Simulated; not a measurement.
# V4O6, r2SCAN: a self-consistent calculation at fixed positions

Program: an electronic-structure code (development build), plane waves with its own PAW datasets. The cell is a known structure type with other elements put in, at an estimated volume. It was generated, and needn't be a real material.

## Input

Lengths are in Å, energies in eV and positions fractional. Keys for the starting density, mixing and convergence are left out.

```yaml
crystal:
  lattice:
    - [2.364559, 4.095528, 0.0]
    - [-2.364559, 4.095528, 0.0]
    - [0.0, -2.730349, 4.256969]
  atoms:
    - { symbol: V, position: [0.35596, 0.35596, 0.06788], spin: 2.0 }
    - { symbol: V, position: [0.14404, 0.14404, 0.43212], spin: -2.0 }
    - { symbol: V, position: [0.64404, 0.64404, 0.93212], spin: 2.0 }
    - { symbol: V, position: [0.85596, 0.85596, 0.56788], spin: -2.0 }
    - { symbol: O, position: [0.5526, 0.9474, 0.75] }
    - { symbol: O, position: [0.25, 0.5526, 0.75] }
    - { symbol: O, position: [0.9474, 0.25, 0.75] }
    - { symbol: O, position: [0.4474, 0.0526, 0.25] }
    - { symbol: O, position: [0.75, 0.4474, 0.25] }
    - { symbol: O, position: [0.0526, 0.75, 0.25] }
kpoints:
  mp_grid: { grid: [5, 5, 4], shift: [0.5, 0.5, 0.0] }
magnetization:
  spin_polarized: true
scf:
  occupations: { method: fermi_dirac }
hamiltonian:
  pseudopotentials: { kind: paw }
  xc: r2scan
basis:
  ecutwfc: 500
```

## Result

- Free energy: -15087.3061 eV per cell, -1508.7306 eV per atom (its zero depends on the PAW datasets)
- Energy extrapolated to zero smearing: -15087.2520 eV per cell
- Valence electrons: 88
- k-points at the start of the run: 51
- Spin: collinear
- Total spin moment of the cell: about 0.0 μB

Electrons near each atom are the smooth valence density's integral over a sphere (radii in Å: V 1.40, O 0.95). The spheres may overlap, only waves up to 11 Å⁻¹ are summed, and the values aren't ionic charges. The spin moments are the program's own, from other spheres that don't overlap.

| Atom | Electrons | Spin moment, μB |
|---|---|---|
| V 1 | 14.07 | 1.15 |
| V 2 | 14.07 | -1.15 |
| V 3 | 14.07 | 1.15 |
| V 4 | 14.07 | -1.15 |
| O 5 | 6.00 | 0.00 |
| O 6 | 6.00 | 0.00 |
| O 7 | 6.00 | 0.00 |
| O 8 | 6.00 | 0.00 |
| O 9 | 6.00 | 0.00 |
| O 10 | 6.00 | 0.00 |

Long-wave Fourier components of the smooth valence density, as its integral over the cell times exp(-iG·r), in electrons:

| h k l | d, Å | Re | Im |
|---|---|---|---|
| 1 1 0 | 3.447 | -12.0 | 0.00 |
| 0 1 -1 | 3.447 | -12.0 | 0.00 |
| 1 0 -1 | 3.447 | -12.0 | 0.00 |
| 0 1 1 | 2.518 | -23.1 | 0.00 |
| 1 0 1 | 2.518 | -23.1 | 0.00 |
| 1 1 -2 | 2.518 | -23.1 | 0.00 |
| 1 2 -1 | 2.365 | 16.6 | 0.00 |
| 2 1 -1 | 2.365 | 16.6 | 0.00 |
| 1 -1 0 | 2.365 | 16.6 | 0.00 |
| 0 0 2 | 2.128 | -3.77 | 0.00 |
| 1 2 0 | 2.067 | -16.2 | 0.00 |
| 1 2 -2 | 2.067 | 16.2 | 0.00 |
| 2 1 0 | 2.067 | 16.2 | 0.00 |
| 1 -1 1 | 2.067 | -16.2 | 0.00 |

A later search on this cell and these settings reached a state 5.2 meV per atom lower, so the state above isn't the ground state.
